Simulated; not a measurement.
# Ba4Sb4Zn2, r2SCAN: a self-consistent calculation at fixed positions

Program: an electronic-structure code (development build), plane waves with its own PAW datasets. The cell is strained, with displaced atoms. It was generated, and needn't be a real material.

## Input

Lengths are in Å, energies in eV and positions fractional. Keys for the starting density, mixing and convergence are left out.

```yaml
crystal:
  lattice:
    - [-0.004654, -0.040178, 6.982]
    - [7.070147, -3.601898, 3.507034]
    - [7.106881, 3.664939, -3.516485]
  atoms:
    - { symbol: Ba, position: [0.285371, 0.05628, 0.644329] }
    - { symbol: Ba, position: [0.73634, 0.934926, 0.371451] }
    - { symbol: Ba, position: [0.224093, 0.617144, 0.080556] }
    - { symbol: Ba, position: [0.763876, 0.350569, 0.947918] }
    - { symbol: Sb, position: [0.327634, 0.797613, 0.409922] }
    - { symbol: Sb, position: [0.739334, 0.153527, 0.60697] }
    - { symbol: Sb, position: [0.173547, 0.432143, 0.788697] }
    - { symbol: Sb, position: [0.817904, 0.578, 0.213732] }
    - { symbol: Zn, position: [0.233383, 0.513132, 0.49522] }
    - { symbol: Zn, position: [0.741912, 0.51766, 0.466731] }
kpoints:
  mp_grid: { grid: [4, 3, 3], shift: [0.5, 0.0, 0.5] }
magnetization:
  spin_polarized: false
scf:
  occupations: { method: methfessel_paxton, width: 0.2682 }
  lower_state_search: "off"
hamiltonian:
  pseudopotentials: { kind: paw }
  xc: r2scan
basis:
  ecutwfc: 500
```

## Result

- Free energy: -56515.3217 eV per cell, -5651.5322 eV per atom (its zero depends on the PAW datasets)
- Energy extrapolated to zero smearing: -56515.3243 eV per cell
- Valence electrons: 124
- k-points at the start of the run: 18
- Spin: not polarised

Electrons near each atom are the smooth valence density's integral over a sphere (radii in Å: Ba 1.40, Sb 1.40, Zn 1.40). The spheres may overlap, only waves up to 11 Å⁻¹ are summed, and the values aren't ionic charges.

| Atom | Electrons |
|---|---|
| Ba 1 | 7.35 |
| Ba 2 | 7.38 |
| Ba 3 | 7.35 |
| Ba 4 | 7.33 |
| Sb 5 | 13.24 |
| Sb 6 | 13.20 |
| Sb 7 | 13.25 |
| Sb 8 | 13.34 |
| Zn 9 | 11.26 |
| Zn 10 | 11.39 |

Long-wave Fourier components of the smooth valence density, as its integral over the cell times exp(-iG·r), in electrons:

| h k l | d, Å | Re | Im |
|---|---|---|---|
| 0 1 1 | 7.088 | 22.6 | 0.81 |
| 0 0 1 | 6.461 | -33.2 | -2.18 |
| 0 1 0 | 6.415 | -30.0 | 4.00 |
| 1 0 -1 | 6.266 | -4.51 | -2.73 |
| 1 1 0 | 6.260 | -0.05 | 0.73 |
| 1 1 -1 | 5.050 | 6.97 | 0.44 |
| 1 0 0 | 4.992 | 4.36 | 1.89 |
| 1 0 -2 | 4.127 | -17.1 | 3.17 |
| 1 2 0 | 4.099 | 24.8 | -1.35 |
| 1 1 1 | 4.092 | -20.5 | 2.10 |
| 1 -1 -1 | 4.072 | 23.1 | -4.48 |
| 0 1 2 | 3.971 | -16.1 | -4.24 |
| 0 2 1 | 3.939 | -16.7 | 7.08 |
| 1 -1 -2 | 3.916 | -4.51 | 2.55 |

This state isn't known to be the ground state.
